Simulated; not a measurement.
# Sr6Ga2N6, PBE: a self-consistent calculation at fixed positions

Program: an electronic-structure code (development build), plane waves with its own PAW datasets. The cell is strained, with displaced atoms. It was generated, and needn't be a real material.

## Input

Lengths are in Å, energies in eV and positions fractional. Keys for the starting density, mixing and convergence are left out.

```yaml
crystal:
  lattice:
    - [7.430215, 0.238588, -0.087455]
    - [-3.508484, 6.334895, 0.162453]
    - [-0.062385, 0.097794, 5.486129]
  atoms:
    - { symbol: Sr, position: [0.36926, 0.293663, 0.260481] }
    - { symbol: Sr, position: [0.073586, 0.350714, 0.743983] }
    - { symbol: Sr, position: [0.723004, 0.068342, 0.229179] }
    - { symbol: Sr, position: [0.636716, 0.70012, 0.777237] }
    - { symbol: Sr, position: [0.929324, 0.651636, 0.241194] }
    - { symbol: Sr, position: [0.294067, 0.913785, 0.74267] }
    - { symbol: Ga, position: [0.339462, 0.693244, 0.257326] }
    - { symbol: Ga, position: [0.677381, 0.352912, 0.745594] }
    - { symbol: "N", position: [0.100494, 0.383334, 0.255584] }
    - { symbol: "N", position: [0.69194, 0.092052, 0.723696] }
    - { symbol: "N", position: [0.603207, 0.694588, 0.234808] }
    - { symbol: "N", position: [0.91221, 0.604566, 0.740479] }
    - { symbol: "N", position: [0.299364, 0.902911, 0.268746] }
    - { symbol: "N", position: [0.407721, 0.304959, 0.72682] }
kpoints:
  mp_grid: { grid: [3, 3, 4], shift: [0.5, 0.0, 0.0] }
magnetization:
  spin_polarized: false
scf:
  occupations: { method: fermi_dirac }
  lower_state_search: "off"
hamiltonian:
  pseudopotentials: { kind: paw }
  xc: pbe
basis:
  ecutwfc: 420
```

## Result

- Free energy: -31142.5397 eV per cell, -2224.4671 eV per atom (its zero depends on the PAW datasets)
- Energy extrapolated to zero smearing: -31142.5386 eV per cell
- Valence electrons: 116
- k-points at the start of the run: 19
- Spin: not polarised

Electrons near each atom are the smooth valence density's integral over a sphere (radii in Å: Sr 1.40, Ga 1.40, N 1.02). The spheres may overlap, only waves up to 11 Å⁻¹ are summed, and the values aren't ionic charges.

| Atom | Electrons |
|---|---|
| Sr 1 | 8.22 |
| Sr 2 | 8.14 |
| Sr 3 | 8.16 |
| Sr 4 | 8.24 |
| Sr 5 | 8.13 |
| Sr 6 | 8.15 |
| Ga 7 | 13.14 |
| Ga 8 | 13.04 |
| N 9 | 4.69 |
| N 10 | 4.73 |
| N 11 | 4.78 |
| N 12 | 4.80 |
| N 13 | 4.96 |
| N 14 | 4.80 |

Long-wave Fourier components of the smooth valence density, as the integral over the cell of the density times exp(-iG·r), in electrons:

| h k l | d, Å | Re | Im |
|---|---|---|---|
| 1 0 0 | 6.615 | -14.5 | 0.75 |
| 0 1 0 | 6.441 | -13.8 | 2.19 |
| 1 -1 0 | 6.255 | -13.5 | -0.66 |
| 0 0 1 | 5.482 | -1.31 | -0.08 |
| 0 1 1 | 4.254 | 17.8 | -1.11 |
| 1 0 -1 | 4.227 | 18.1 | 2.73 |
| 1 0 1 | 4.215 | -17.6 | 3.34 |
| 1 -1 -1 | 4.205 | -15.8 | 1.59 |
| 0 1 -1 | 4.100 | -17.9 | 5.54 |
| 1 -1 1 | 4.045 | 19.0 | 1.20 |
| 1 1 0 | 3.825 | -2.69 | -3.57 |
| 2 -1 0 | 3.708 | -3.09 | 2.71 |
| 1 -2 0 | 3.616 | -7.28 | 6.58 |
| 2 0 0 | 3.308 | -14.4 | 1.26 |

This state isn't known to be the ground state.
